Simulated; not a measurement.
# O7SrNb2Li2, PBE: a self-consistent calculation at fixed positions

Program: an electronic-structure code (development build), plane waves with its own PAW datasets. The cell matches entry 7221012 of the Crystallography Open Database, at 1.039 times its volume per atom.

## Input

Lengths are in Å, energies in eV and positions fractional. Keys for the starting density, mixing and convergence are left out.

```yaml
crystal:
  lattice:
    - [-2.832514, 2.836261, 0.0]
    - [2.832514, 0.0, 9.120008]
    - [2.832514, 2.836261, 0.0]
  atoms:
    - { symbol: O, position: [0.2855, 0.571, 0.7145] }
    - { symbol: O, position: [0.7145, 0.429, 0.2855] }
    - { symbol: Sr, position: [0.0, 0.0, 0.0] }
    - { symbol: O, position: [0.5, 0.0, 0.5] }
    - { symbol: Nb, position: [0.38456, 0.76912, 0.61544] }
    - { symbol: Nb, position: [0.61544, 0.23088, 0.38456] }
    - { symbol: Li, position: [0.25, 0.5, 0.25] }
    - { symbol: Li, position: [0.75, 0.5, 0.75] }
    - { symbol: O, position: [0.1073, 0.2146, 0.3927] }
    - { symbol: O, position: [0.3927, 0.7854, 0.1073] }
    - { symbol: O, position: [0.8927, 0.7854, 0.6073] }
    - { symbol: O, position: [0.6073, 0.2146, 0.8927] }
kpoints:
  mp_grid: { grid: [5, 2, 5], shift: [0.5, 0.5, 0.5] }
magnetization:
  spin_polarized: false
scf:
  occupations: { method: fermi_dirac }
  lower_state_search: "off"
hamiltonian:
  pseudopotentials: { kind: paw }
  xc: pbe
basis:
  ecutwfc: 420
```

## Result

- Free energy: -17044.9452 eV per cell, -1420.4121 eV per atom (its zero depends on the PAW datasets)
- Energy extrapolated to zero smearing: -17044.9452 eV per cell
- Valence electrons: 84
- k-points at the start of the run: 15
- Spin: not polarised

Electrons near each atom are the smooth valence density's integral over a sphere (radii in Å: O 0.95, Sr 1.40, Nb 1.40, Li 1.40). The spheres may overlap, only waves up to 11 Å⁻¹ are summed, and the values aren't ionic charges.

| Atom | Electrons |
|---|---|
| O 1 | 5.80 |
| O 2 | 5.80 |
| Sr 3 | 8.01 |
| O 4 | 5.72 |
| Nb 5 | 12.17 |
| Nb 6 | 12.17 |
| Li 7 | 3.02 |
| Li 8 | 3.02 |
| O 9 | 5.75 |
| O 10 | 5.75 |
| O 11 | 5.75 |
| O 12 | 5.75 |

Long-wave Fourier components of the smooth valence density, as the integral over the cell of the density times exp(-iG·r), in electrons:

| h k l | d, Å | Re | Im |
|---|---|---|---|
| 0 1 0 | 9.120 | 6.74 | 0.00 |
| 0 2 0 | 4.560 | -14.0 | 0.00 |
| 0 0 1 | 3.915 | -13.9 | 0.00 |
| 0 1 1 | 3.915 | -13.9 | 0.00 |
| 1 0 0 | 3.915 | -13.9 | 0.00 |
| 1 -1 0 | 3.915 | -13.9 | 0.00 |
| 1 1 0 | 3.347 | 14.7 | 0.00 |
| 1 -2 0 | 3.347 | 14.7 | 0.00 |
| 0 1 -1 | 3.347 | 14.7 | 0.00 |
| 0 2 1 | 3.347 | 14.7 | 0.00 |
| 0 3 0 | 3.040 | -12.5 | 0.00 |
| 1 0 1 | 2.836 | 8.90 | 0.00 |
| 1 -1 -1 | 2.833 | 8.88 | 0.00 |
| 1 1 1 | 2.708 | 1.86 | 0.00 |

This state isn't known to be the ground state.
